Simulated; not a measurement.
# Mg2Ge2O6, r2SCAN: a self-consistent calculation at fixed positions

Program: an electronic-structure code (development build), plane waves with its own PAW datasets. The cell is a slab in vacuum. It was generated, and needn't be a real material.

## Input

Lengths are in Å, energies in eV and positions fractional. Keys for the starting density, mixing and convergence are left out.

```yaml
crystal:
  lattice:
    - [4.959666, 0.0, 0.0]
    - [2.404049, 4.874039, 0.0]
    - [0.0, 0.0, 15.008742]
  atoms:
    - { symbol: Mg, position: [0.407682, 0.938231, 0.170905] }
    - { symbol: Mg, position: [0.014741, 0.71309, 0.251663] }
    - { symbol: Ge, position: [0.679036, 0.362621, 0.113021] }
    - { symbol: Ge, position: [0.093778, 0.516875, 0.0318] }
    - { symbol: O, position: [0.480834, 0.547847, 0.230362] }
    - { symbol: O, position: [0.859113, 0.617067, 0.133687] }
    - { symbol: O, position: [0.335007, 0.672133, 0.060923] }
    - { symbol: O, position: [0.942367, 0.0961, 0.191436] }
    - { symbol: O, position: [0.920559, 0.264824, 0.020176] }
    - { symbol: O, position: [0.425063, 0.201876, 0.090755] }
kpoints:
  mp_grid: { grid: [4, 4, 1], shift: [0.0, 0.0, 0.0] }
magnetization:
  spin_polarized: false
scf:
  occupations: { method: fermi_dirac }
  lower_state_search: "off"
hamiltonian:
  pseudopotentials: { kind: paw }
  xc: r2scan
basis:
  ecutwfc: 500
```

## Result

- Free energy: -15869.0758 eV per cell, -1586.9076 eV per atom (its zero depends on the PAW datasets)
- Energy extrapolated to zero smearing: -15869.0632 eV per cell
- Valence electrons: 84
- k-points at the start of the run: 10
- Spin: not polarised

Electrons near each atom are the smooth valence density's integral over a sphere (radii in Å: Mg 1.40, Ge 1.40, O 0.95). The spheres may overlap, only waves up to 11 Å⁻¹ are summed, and the values aren't ionic charges.

| Atom | Electrons |
|---|---|
| Mg 1 | 9.39 |
| Mg 2 | 8.96 |
| Ge 3 | 14.49 |
| Ge 4 | 13.77 |
| O 5 | 5.62 |
| O 6 | 5.81 |
| O 7 | 5.72 |
| O 8 | 5.70 |
| O 9 | 5.71 |
| O 10 | 5.80 |

Long-wave Fourier components of the smooth valence density, as the integral over the cell of the density times exp(-iG·r), in electrons:

| h k l | d, Å | Re | Im |
|---|---|---|---|
| 0 0 1 | 15.009 | 51.8 | -52.1 |
| 0 0 2 | 7.504 | 1.17 | -47.3 |
| 0 0 3 | 5.003 | -9.74 | -15.4 |
| 0 1 0 | 4.874 | -19.4 | -0.23 |
| 0 1 1 | 4.636 | -11.2 | -1.23 |
| 0 1 -1 | 4.636 | -21.0 | -14.2 |
| 1 0 0 | 4.448 | 5.82 | -0.41 |
| 1 1 0 | 4.393 | 5.93 | 0.92 |
| 1 0 1 | 4.265 | 5.77 | -0.61 |
| 1 0 -1 | 4.265 | 1.54 | -1.35 |
| 1 1 1 | 4.216 | 0.69 | -8.28 |
| 1 1 -1 | 4.216 | 0.30 | 5.37 |
| 0 1 2 | 4.088 | -18.5 | -5.37 |
| 0 1 -2 | 4.088 | -6.57 | -20.5 |

This state isn't known to be the ground state.
